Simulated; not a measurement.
# AgGd, a composed functional: a self-consistent calculation at fixed positions

Program: an electronic-structure code (development build), plane waves with its own PAW datasets. The cell matches entry 1509359 of the Crystallography Open Database, at 0.978 times its volume per atom.

## Input

Lengths are in Å, energies in eV and positions fractional. Keys for the starting density, mixing and convergence are left out.

```yaml
crystal:
  lattice:
    - [3.62617046, 0.0, 0.0]
    - [0.0, 3.62617046, 0.0]
    - [0.0, 0.0, 3.62617046]
  atoms:
    - { symbol: Ag, position: [0.0, 0.0, 0.0] }
    - { symbol: Gd, position: [0.5, 0.5, 0.5] }
kpoints:
  mp_grid: { grid: [5, 5, 5], shift: [0.5, 0.5, 0.5] }
magnetization:
  spin_polarized: false
scf:
  occupations: { method: fermi_dirac }
  lower_state_search: "off"
hamiltonian:
  pseudopotentials: { kind: paw }
  xc: { exchange: { b88: 0.71, rpbe: 0.29 }, correlation: pbesol }
basis:
  ecutwfc: 420
```

## Result

- Free energy: -16977.1482 eV per cell, -8488.5741 eV per atom (its zero depends on the PAW datasets)
- Energy extrapolated to zero smearing: -16976.7350 eV per cell
- Valence electrons: 37
- k-points at the start of the run: 10
- Spin: not polarised

Electrons near each atom are the smooth valence density's integral over a sphere (radii in Å: Ag 1.40, Gd 1.40). The spheres may overlap, only waves up to 11 Å⁻¹ are summed, and the values aren't ionic charges.

| Atom | Electrons |
|---|---|
| Ag 1 | 18.15 |
| Gd 2 | 15.88 |

Long-wave Fourier components of the smooth valence density, as its integral over the cell times exp(-iG·r), in electrons:

| h k l | d, Å | Re | Im |
|---|---|---|---|
| 0 0 1 | 3.626 | 2.13 | 0.00 |
| 0 1 0 | 3.626 | 2.13 | 0.00 |
| 1 0 0 | 3.626 | 2.13 | 0.00 |
| 0 1 1 | 2.564 | 20.2 | 0.00 |
| 0 1 -1 | 2.564 | 20.2 | 0.00 |
| 1 0 1 | 2.564 | 20.2 | 0.00 |
| 1 0 -1 | 2.564 | 20.2 | 0.00 |
| 1 1 0 | 2.564 | 20.2 | 0.00 |
| 1 -1 0 | 2.564 | 20.2 | 0.00 |
| 1 1 1 | 2.094 | 1.59 | 0.00 |
| 1 1 -1 | 2.094 | 1.59 | 0.00 |
| 1 -1 1 | 2.094 | 1.59 | 0.00 |
| 1 -1 -1 | 2.094 | 1.59 | 0.00 |
| 0 0 2 | 1.813 | 12.8 | 0.00 |

This state isn't known to be the ground state.
